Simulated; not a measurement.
# Mo6Pt2, r2SCAN: a self-consistent calculation at fixed positions

Program: an electronic-structure code (development build), plane waves with its own PAW datasets. The cell is strained, with displaced atoms. It was generated, and needn't be a real material.

## Input

Lengths are in Å, energies in eV and positions fractional. Keys for the starting density, mixing and convergence are left out.

```yaml
crystal:
  lattice:
    - [5.018347, 0.119322, 0.054553]
    - [0.119322, 5.051896, -0.086717]
    - [0.054553, -0.086717, 4.953547]
  atoms:
    - { symbol: Mo, position: [0.216077, 0.949431, 0.527739] }
    - { symbol: Mo, position: [0.497148, 0.758056, 0.988344] }
    - { symbol: Mo, position: [0.760669, 0.016897, 0.48564] }
    - { symbol: Mo, position: [0.48651, 0.246309, 0.993564] }
    - { symbol: Mo, position: [0.012301, 0.50191, 0.768307] }
    - { symbol: Mo, position: [0.99525, 0.508673, 0.240407] }
    - { symbol: Pt, position: [0.989416, 0.016648, 0.008044] }
    - { symbol: Pt, position: [0.486667, 0.522674, 0.52331] }
kpoints:
  mp_grid: { grid: [4, 4, 4], shift: [0.0, 0.5, 0.0] }
magnetization:
  spin_polarized: false
scf:
  occupations: { method: fermi_dirac, width: 0.0635 }
  lower_state_search: "off"
hamiltonian:
  pseudopotentials: { kind: paw }
  xc: r2scan
basis:
  ecutwfc: 500
```

## Result

- Free energy: -54878.5680 eV per cell, -6859.8210 eV per atom (its zero depends on the PAW datasets)
- Energy extrapolated to zero smearing: -54878.5187 eV per cell
- Valence electrons: 120
- k-points at the start of the run: 32
- Spin: not polarised

Electrons near each atom are the smooth valence density's integral over a sphere (radii in Å: Mo 1.40, Pt 1.40). The spheres may overlap, only waves up to 11 Å⁻¹ are summed, and the values aren't ionic charges.

| Atom | Electrons |
|---|---|
| Mo 1 | 13.02 |
| Mo 2 | 12.85 |
| Mo 3 | 12.86 |
| Mo 4 | 12.78 |
| Mo 5 | 12.95 |
| Mo 6 | 12.88 |
| Pt 7 | 17.39 |
| Pt 8 | 17.35 |

Long-wave Fourier components of the smooth valence density, as its integral over the cell times exp(-iG·r), in electrons:

| h k l | d, Å | Re | Im |
|---|---|---|---|
| 0 1 0 | 5.045 | 0.28 | 3.60 |
| 1 0 0 | 5.013 | 3.14 | -1.70 |
| 0 0 1 | 4.950 | 2.27 | 3.55 |
| 1 1 0 | 3.645 | 11.9 | 0.92 |
| 0 1 -1 | 3.598 | 7.07 | -3.23 |
| 1 0 1 | 3.564 | 9.35 | -2.68 |
| 1 0 -1 | 3.482 | 2.26 | 3.80 |
| 1 -1 0 | 3.474 | 5.05 | 4.71 |
| 0 1 1 | 3.473 | 5.38 | -6.44 |
| 1 1 -1 | 2.947 | -9.13 | -2.32 |
| 1 1 1 | 2.923 | -5.81 | 0.84 |
| 1 -1 1 | 2.899 | 0.14 | 0.22 |
| 1 -1 -1 | 2.791 | -0.55 | -1.45 |
| 0 2 0 | 2.523 | 28.7 | -2.49 |

This state isn't known to be the ground state.
